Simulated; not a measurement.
# Cs2I6Nb2, a composed functional: a self-consistent calculation at fixed positions

Program: an electronic-structure code (development build), plane waves with its own PAW datasets. The cell is a known structure type with other elements put in, at an estimated volume. It was generated, and needn't be a real material.

## Input

Lengths are in Å, energies in eV and positions fractional. Keys for the starting density, mixing and convergence are left out.

```yaml
crystal:
  lattice:
    - [4.057945, 7.028566, 0.0]
    - [-4.057945, 7.028566, 0.0]
    - [0.0, 0.0, 6.767237]
  atoms:
    - { symbol: Cs, position: [0.3333, 0.3334, 0.25] }
    - { symbol: Cs, position: [0.6666, 0.6667, 0.75] }
    - { symbol: I, position: [0.169, 0.662, 0.75] }
    - { symbol: I, position: [0.338, 0.831, 0.25] }
    - { symbol: I, position: [0.169, 0.169, 0.75] }
    - { symbol: I, position: [0.831, 0.338, 0.25] }
    - { symbol: I, position: [0.662, 0.169, 0.75] }
    - { symbol: I, position: [0.831, 0.831, 0.25] }
    - { symbol: Nb, position: [0.0, 0.0, 0.0] }
    - { symbol: Nb, position: [0.0, 0.0, 0.5] }
kpoints:
  mp_grid: { grid: [3, 3, 3], shift: [0.0, 0.0, 0.0] }
magnetization:
  spin_polarized: false
scf:
  occupations: { method: fermi_dirac }
  lower_state_search: "off"
hamiltonian:
  pseudopotentials: { kind: paw }
  xc:
    exchange: { pbe: { weight: 1.0, kappa: 1.063, mu: 0.2677 } }
    correlation: lda
basis:
  ecutwfc: 420
```

## Result

- Free energy: -66585.5162 eV per cell, -6658.5516 eV per atom (its zero depends on the PAW datasets)
- Energy extrapolated to zero smearing: -66585.2843 eV per cell
- Valence electrons: 146
- k-points at the start of the run: 8
- Spin: not polarised

Electrons near each atom are the smooth valence density's integral over a sphere (radii in Å: Cs 1.40, I 1.40, Nb 1.40). The spheres may overlap, only waves up to 11 Å⁻¹ are summed, and the values aren't ionic charges.

| Atom | Electrons |
|---|---|
| Cs 1 | 6.71 |
| Cs 2 | 6.71 |
| I 3 | 15.21 |
| I 4 | 15.21 |
| I 5 | 15.21 |
| I 6 | 15.21 |
| I 7 | 15.21 |
| I 8 | 15.21 |
| Nb 9 | 11.21 |
| Nb 10 | 11.21 |

Long-wave Fourier components of the smooth valence density, as its integral over the cell times exp(-iG·r), in electrons:

| h k l | d, Å | Re | Im |
|---|---|---|---|
| 0 1 0 | 7.029 | 29.3 | 0.00 |
| 1 0 0 | 7.029 | 29.3 | 0.00 |
| 1 1 0 | 7.029 | 29.3 | 0.00 |
| 0 1 1 | 4.875 | 14.8 | 0.00 |
| 0 1 -1 | 4.875 | -14.8 | 0.00 |
| 1 0 1 | 4.875 | 14.8 | 0.00 |
| 1 0 -1 | 4.875 | -14.8 | 0.00 |
| 1 1 1 | 4.875 | -14.8 | 0.00 |
| 1 1 -1 | 4.875 | 14.8 | 0.00 |
| 1 -1 0 | 4.058 | 1.94 | 0.01 |
| 1 2 0 | 4.058 | 1.94 | 0.00 |
| 2 1 0 | 4.058 | 1.94 | 0.00 |
| 0 2 0 | 3.514 | -22.4 | 0.00 |
| 2 0 0 | 3.514 | -22.4 | 0.00 |

This state isn't known to be the ground state.
